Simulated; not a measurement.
# Fe4O8H4, PBE +U: a self-consistent calculation at fixed positions

Program: an electronic-structure code (development build), plane waves with its own PAW datasets. The cell is a known structure type with other elements put in, at an estimated volume. It was generated, and needn't be a real material.

## Input

Lengths are in Å, energies in eV and positions fractional. Keys for the starting density, mixing and convergence are left out.

```yaml
crystal:
  lattice:
    - [4.66043478, 0.0, 0.0]
    - [0.0, 4.17752648, 0.0]
    - [0.0, 0.0, 5.60151715]
  atoms:
    - { symbol: Fe, position: [0.0, 0.2749, 0.0] }
    - { symbol: Fe, position: [0.0, 0.2749, 0.5] }
    - { symbol: Fe, position: [0.5, 0.7251, 0.25] }
    - { symbol: Fe, position: [0.5, 0.7251, 0.75] }
    - { symbol: O, position: [0.344, 0.4987, 0.0] }
    - { symbol: O, position: [0.344, 0.4987, 0.5] }
    - { symbol: O, position: [0.844, 0.5013, 0.25] }
    - { symbol: O, position: [0.844, 0.5013, 0.75] }
    - { symbol: O, position: [0.647, 0.9992, 0.0] }
    - { symbol: O, position: [0.647, 0.9992, 0.5] }
    - { symbol: O, position: [0.147, 0.0008, 0.25] }
    - { symbol: O, position: [0.147, 0.0008, 0.75] }
    - { symbol: H, position: [0.5166, 0.1998, 0.0] }
    - { symbol: H, position: [0.5166, 0.1998, 0.5] }
    - { symbol: H, position: [0.0166, 0.8002, 0.25] }
    - { symbol: H, position: [0.0166, 0.8002, 0.75] }
kpoints:
  mp_grid: { grid: [4, 4, 3], shift: [0.5, 0.5, 0.5] }
magnetization:
  spin_polarized: true
scf:
  occupations: { method: fermi_dirac }
hamiltonian:
  pseudopotentials: { kind: paw }
  xc: pbe
  hubbard:
    projectors: all-electron-ortho-atomic
    sites: [{ species: Fe, l: d, u_eff: 4.27 }]
basis:
  ecutwfc: 420
```

## Result

- Free energy: -22512.3117 eV per cell, -1407.0195 eV per atom (its zero depends on the PAW datasets)
- Energy extrapolated to zero smearing: -22512.3117 eV per cell
- Valence electrons: 116
- k-points at the start of the run: 24 (the crystal's symmetry wasn't imposed)
- Spin: collinear
- Total spin moment of the cell: about 0.0 μB

Electrons near each atom are the smooth valence density's integral over a sphere (radii in Å: Fe 1.40, O 0.95, H 0.66). The spheres may overlap, only waves up to 11 Å⁻¹ are summed, and the values aren't ionic charges. The spin moments are the program's own, from other spheres that don't overlap.

| Atom | Electrons | Spin moment, μB |
|---|---|---|
| Fe 1 | 17.15 | 0.91 |
| Fe 2 | 17.15 | 0.91 |
| Fe 3 | 17.15 | -0.91 |
| Fe 4 | 17.15 | -0.91 |
| O 5 | 5.86 | 0.00 |
| O 6 | 5.86 | 0.00 |
| O 7 | 5.86 | 0.00 |
| O 8 | 5.86 | 0.00 |
| O 9 | 5.91 | 0.00 |
| O 10 | 5.91 | 0.00 |
| O 11 | 5.91 | 0.00 |
| O 12 | 5.91 | 0.00 |
| H 13 | 0.96 | 0.00 |
| H 14 | 0.96 | 0.00 |
| H 15 | 0.96 | 0.00 |
| H 16 | 0.96 | 0.00 |

Long-wave Fourier components of the smooth valence density, as its integral over the cell times exp(-iG·r), in electrons:

| h k l | d, Å | Re | Im |
|---|---|---|---|
| 0 1 0 | 4.178 | -7.36 | 0.00 |
| 1 1 0 | 3.111 | 0.06 | -43.5 |
| 1 -1 0 | 3.111 | -0.06 | 43.5 |
| 1 0 2 | 2.401 | 20.0 | -0.41 |
| 1 0 -2 | 2.401 | 20.0 | -0.41 |
| 2 0 0 | 2.330 | 30.3 | -0.87 |
| 0 1 2 | 2.326 | 0.00 | -39.5 |
| 0 1 -2 | 2.326 | 0.00 | -39.5 |
| 0 2 0 | 2.089 | -8.77 | 0.00 |
| 1 1 2 | 2.081 | -6.48 | 20.8 |
| 1 1 -2 | 2.081 | -6.48 | 20.8 |
| 1 -1 2 | 2.081 | -6.48 | 20.8 |
| 1 -1 -2 | 2.081 | -6.48 | 20.8 |
| 2 1 0 | 2.035 | -3.61 | -23.6 |

This state isn't known to be the ground state.
